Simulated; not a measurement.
# Pb4Fe3O8F, PBE: a self-consistent calculation at fixed positions

Program: an electronic-structure code (development build), plane waves with its own PAW datasets. The cell is a known structure type with other elements put in, at an estimated volume. It was generated, and needn't be a real material.

## Input

Lengths are in Å, energies in eV and positions fractional. Keys for the starting density, mixing and convergence are left out.

```yaml
crystal:
  lattice:
    - [3.831237, 0.0, 0.0]
    - [0.0, 3.831237, 0.0]
    - [0.0, 0.0, 14.963325]
  atoms:
    - { symbol: Pb, position: [0.0, 0.0, 0.0] }
    - { symbol: Pb, position: [0.0, 0.0, 0.237] }
    - { symbol: Pb, position: [0.0, 0.0, 0.501] }
    - { symbol: Pb, position: [0.0, 0.0, 0.745] }
    - { symbol: Fe, position: [0.5, 0.5, 0.363] }
    - { symbol: Fe, position: [0.5, 0.5, 0.619] }
    - { symbol: Fe, position: [0.5, 0.5, 0.87] }
    - { symbol: O, position: [0.5, 0.0, 0.339] }
    - { symbol: O, position: [0.0, 0.5, 0.339] }
    - { symbol: O, position: [0.5, 0.5, 0.478] }
    - { symbol: O, position: [0.5, 0.0, 0.607] }
    - { symbol: O, position: [0.0, 0.5, 0.607] }
    - { symbol: O, position: [0.5, 0.5, 0.747] }
    - { symbol: O, position: [0.5, 0.0, 0.915] }
    - { symbol: O, position: [0.0, 0.5, 0.915] }
    - { symbol: F, position: [0.5, 0.5, 0.121] }
kpoints:
  mp_grid: { grid: [5, 5, 2], shift: [0.0, 0.0, 0.5] }
magnetization:
  spin_polarized: false
scf:
  occupations: { method: fermi_dirac, width: 0.0355 }
  lower_state_search: "off"
hamiltonian:
  pseudopotentials: { kind: paw }
  xc: pbe
basis:
  ecutwfc: 420
```

## Result

- Free energy: -66408.3036 eV per cell, -4150.5190 eV per atom (its zero depends on the PAW datasets)
- Energy extrapolated to zero smearing: -66408.2664 eV per cell
- Valence electrons: 159
- k-points at the start of the run: 6
- Spin: not polarised

Electrons near each atom are the smooth valence density's integral over a sphere (radii in Å: Pb 1.40, Fe 1.40, O 0.95, F 0.96). The spheres may overlap, only waves up to 11 Å⁻¹ are summed, and the values aren't ionic charges.

| Atom | Electrons |
|---|---|
| Pb 1 | 11.99 |
| Pb 2 | 11.85 |
| Pb 3 | 11.87 |
| Pb 4 | 11.78 |
| Fe 5 | 16.80 |
| Fe 6 | 16.67 |
| Fe 7 | 16.17 |
| O 8 | 5.64 |
| O 9 | 5.64 |
| O 10 | 5.66 |
| O 11 | 5.67 |
| O 12 | 5.67 |
| O 13 | 5.65 |
| O 14 | 5.64 |
| O 15 | 5.64 |
| F 16 | 6.60 |

Long-wave Fourier components of the smooth valence density, as its integral over the cell times exp(-iG·r), in electrons:

| h k l | d, Å | Re | Im |
|---|---|---|---|
| 0 0 1 | 14.963 | -16.7 | 14.0 |
| 0 0 2 | 7.482 | 1.47 | 15.5 |
| 0 0 3 | 4.988 | 14.3 | 19.1 |
| 0 1 0 | 3.831 | -17.6 | 0.00 |
| 1 0 0 | 3.831 | -17.6 | 0.00 |
| 0 0 4 | 3.741 | -19.1 | -4.86 |
| 0 1 1 | 3.712 | 9.84 | -8.31 |
| 0 1 -1 | 3.712 | 9.84 | 8.31 |
| 1 0 1 | 3.712 | 9.84 | -8.31 |
| 1 0 -1 | 3.712 | 9.84 | 8.31 |
| 0 1 2 | 3.410 | 1.75 | -9.21 |
| 0 1 -2 | 3.410 | 1.75 | 9.21 |
| 1 0 2 | 3.410 | 1.75 | -9.21 |
| 1 0 -2 | 3.410 | 1.75 | 9.21 |

This state isn't known to be the ground state.
